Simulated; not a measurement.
# Rh6Ta2, PBE: a self-consistent calculation at fixed positions

Program: an electronic-structure code (development build), plane waves with its own PAW datasets. The cell is strained, with displaced atoms. It was generated, and needn't be a real material.

## Input

Lengths are in Å, energies in eV and positions fractional. Keys for the starting density, mixing and convergence are left out.

```yaml
crystal:
  lattice:
    - [7.761077, -0.034788, 0.080592]
    - [-0.017394, 3.914253, 0.003599]
    - [0.040296, 0.003599, 3.953359]
  atoms:
    - { symbol: Rh, position: [0.994824, 0.480888, 0.496288] }
    - { symbol: Rh, position: [0.491783, 0.505702, 0.493559] }
    - { symbol: Rh, position: [0.259035, 0.002724, 0.509956] }
    - { symbol: Rh, position: [0.761498, 0.005218, 0.476898] }
    - { symbol: Rh, position: [0.255462, 0.505482, 0.027193] }
    - { symbol: Rh, position: [0.747284, 0.498477, 0.031866] }
    - { symbol: Ta, position: [0.006117, 0.987883, 0.991414] }
    - { symbol: Ta, position: [0.498885, 0.996552, 0.982894] }
kpoints:
  mp_grid: { grid: [3, 5, 5], shift: [0.5, 0.5, 0.5] }
magnetization:
  spin_polarized: false
scf:
  occupations: { method: fermi_dirac }
  lower_state_search: "off"
hamiltonian:
  pseudopotentials: { kind: paw }
  xc: pbe
basis:
  ecutwfc: 420
```

## Result

- Free energy: -58286.2196 eV per cell, -7285.7774 eV per atom (its zero depends on the PAW datasets)
- Energy extrapolated to zero smearing: -58286.1256 eV per cell
- Valence electrons: 128
- k-points at the start of the run: 38
- Spin: not polarised

Electrons near each atom are the smooth valence density's integral over a sphere (radii in Å: Rh 1.40, Ta 1.40). The spheres may overlap, only waves up to 11 Å⁻¹ are summed, and the values aren't ionic charges.

| Atom | Electrons |
|---|---|
| Rh 1 | 16.43 |
| Rh 2 | 16.46 |
| Rh 3 | 16.47 |
| Rh 4 | 16.44 |
| Rh 5 | 16.48 |
| Rh 6 | 16.43 |
| Ta 7 | 11.19 |
| Ta 8 | 11.22 |

Long-wave Fourier components of the smooth valence density, as its integral over the cell times exp(-iG·r), in electrons:

| h k l | d, Å | Re | Im |
|---|---|---|---|
| 1 0 0 | 7.760 | -0.56 | -0.83 |
| 0 0 1 | 3.953 | -9.12 | -5.24 |
| 0 1 0 | 3.914 | -8.72 | -0.56 |
| 2 0 0 | 3.880 | -8.65 | 5.35 |
| 1 0 1 | 3.552 | 2.08 | -0.33 |
| 1 -1 0 | 3.507 | 0.03 | 1.35 |
| 1 0 -1 | 3.493 | -3.62 | 0.20 |
| 1 1 0 | 3.482 | 1.65 | -1.64 |
| 2 0 1 | 2.798 | -7.82 | 0.55 |
| 0 1 1 | 2.784 | -7.89 | 6.62 |
| 0 1 -1 | 2.779 | -7.80 | -2.28 |
| 2 -1 0 | 2.768 | -8.00 | 0.24 |
| 2 1 0 | 2.743 | -7.76 | 0.19 |
| 2 0 -1 | 2.741 | -8.27 | -8.93 |

This state isn't known to be the ground state.
